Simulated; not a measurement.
# Au2Ba2, a composed functional: a self-consistent calculation at fixed positions

Program: an electronic-structure code (development build), plane waves with its own PAW datasets. The cell is a known structure type with other elements put in, then strained and with its atoms displaced. It was generated, and needn't be a real material.

## Input

Lengths are in Å, energies in eV and positions fractional. Keys for the starting density, mixing and convergence are left out.

```yaml
crystal:
  lattice:
    - [2.609431, 4.597598, 0.051677]
    - [-2.613053, 4.599689, 0.035571]
    - [0.017262, 0.053989, 5.797616]
  atoms:
    - { symbol: Au, position: [0.995767, 0.005379, 0.010291] }
    - { symbol: Au, position: [0.994485, 0.01023, 0.496885] }
    - { symbol: Ba, position: [0.324506, 0.353852, 0.253985] }
    - { symbol: Ba, position: [0.667936, 0.667665, 0.750397] }
kpoints:
  mp_grid: { grid: [4, 4, 3], shift: [0.0, 0.5, 0.0] }
magnetization:
  spin_polarized: false
scf:
  occupations: { method: fermi_dirac, width: 0.0109 }
  lower_state_search: "off"
hamiltonian:
  pseudopotentials: { kind: paw }
  xc:
    exchange: { pbe: { weight: 1.0, kappa: 1.209, mu: 0.2012 } }
    correlation: pbe
basis:
  ecutwfc: 420
```

## Result

- Free energy: -38132.4217 eV per cell, -9533.1054 eV per atom (its zero depends on the PAW datasets)
- Energy extrapolated to zero smearing: -38132.4205 eV per cell
- Valence electrons: 58
- k-points at the start of the run: 24
- Spin: not polarised

Electrons near each atom are the smooth valence density's integral over a sphere (radii in Å: Au 1.40, Ba 1.40). The spheres may overlap, only waves up to 11 Å⁻¹ are summed, and the values aren't ionic charges.

| Atom | Electrons |
|---|---|
| Au 1 | 17.81 |
| Au 2 | 17.81 |
| Ba 3 | 7.37 |
| Ba 4 | 7.36 |

Long-wave Fourier components of the smooth valence density, as its integral over the cell times exp(-iG·r), in electrons:

| h k l | d, Å | Re | Im |
|---|---|---|---|
| 0 0 1 | 5.797 | -0.19 | -1.40 |
| 1 1 0 | 4.598 | 25.1 | -0.31 |
| 0 1 0 | 4.543 | 24.1 | -1.06 |
| 1 0 0 | 4.540 | 25.0 | 0.81 |
| 1 1 1 | 3.636 | 8.07 | -1.29 |
| 1 0 1 | 3.599 | -7.91 | -1.32 |
| 0 1 1 | 3.583 | -7.47 | -0.10 |
| 1 1 -1 | 3.570 | -7.83 | 1.66 |
| 0 1 -1 | 3.569 | 7.54 | 1.13 |
| 1 0 -1 | 3.549 | 7.81 | 1.30 |
| 0 0 2 | 2.898 | 16.1 | -0.84 |
| 1 2 0 | 2.645 | 25.7 | -1.96 |
| 2 1 0 | 2.643 | 25.8 | 0.15 |
| 1 -1 0 | 2.611 | 25.3 | 2.08 |

This state isn't known to be the ground state.
